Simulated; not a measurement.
# NCLi, PBE: a self-consistent calculation at fixed positions

Program: an electronic-structure code (development build), plane waves with its own PAW datasets. The system is an isolated atom, molecule or cluster in a periodic box.

## Input

Lengths are in Å, energies in eV and positions fractional. Keys for the starting density, mixing and convergence are left out.

```yaml
crystal:
  lattice:
    - [9.766589, 0.0, 0.0]
    - [0.0, 10.621461, 0.0]
    - [0.0, 0.0, 12.630583]
  atoms:
    - { symbol: "N", position: [0.495617845, 0.544272136, 0.616763869] }
    - { symbol: C, position: [0.504382155, 0.516964103, 0.533699246] }
    - { symbol: Li, position: [0.50372934, 0.455727864, 0.383236131] }
kpoints:
  mp_grid: { grid: [1, 1, 1], shift: [0.0, 0.0, 0.0] }
magnetization:
  spin_polarized: false
scf:
  occupations: { method: fermi_dirac }
  lower_state_search: "off"
hamiltonian:
  pseudopotentials: { kind: paw }
  xc: pbe
basis:
  ecutwfc: 420
```

## Result

- Free energy: -837.7243 eV per cell, -279.2414 eV per atom (its zero depends on the PAW datasets)
- Energy extrapolated to zero smearing: -837.7243 eV per cell
- Valence electrons: 12
- k-points at the start of the run: 1
- Spin: not polarised

Electrons near each atom are the smooth valence density's integral over a sphere (radii in Å: N 1.02, C 1.06, Li 1.40). The spheres may overlap, only waves up to 11 Å⁻¹ are summed, and the values aren't ionic charges.

| Atom | Electrons |
|---|---|
| N 1 | 5.43 |
| C 2 | 4.88 |
| Li 3 | 2.50 |

Long-wave Fourier components of the smooth valence density, as its integral over the cell times exp(-iG·r), in electrons:

| h k l | d, Å | Re | Im |
|---|---|---|---|
| 0 0 1 | 12.631 | -9.67 | 2.88 |
| 0 1 0 | 10.621 | -11.2 | 1.26 |
| 1 0 0 | 9.767 | -11.4 | 0.03 |
| 0 1 1 | 8.129 | 7.66 | -3.60 |
| 0 1 -1 | 8.129 | 10.4 | 1.66 |
| 1 0 1 | 7.726 | 9.30 | -2.74 |
| 1 0 -1 | 7.726 | 9.07 | 2.64 |
| 1 1 0 | 7.189 | 10.7 | -1.21 |
| 1 -1 0 | 7.189 | 10.6 | 1.15 |
| 0 0 2 | 6.315 | 4.24 | -4.03 |
| 1 1 1 | 6.248 | -7.40 | 3.44 |
| 1 1 -1 | 6.248 | -9.85 | -1.53 |
| 1 -1 1 | 6.248 | -10.0 | 1.59 |
| 1 -1 -1 | 6.248 | -7.14 | -3.31 |

This state isn't known to be the ground state.
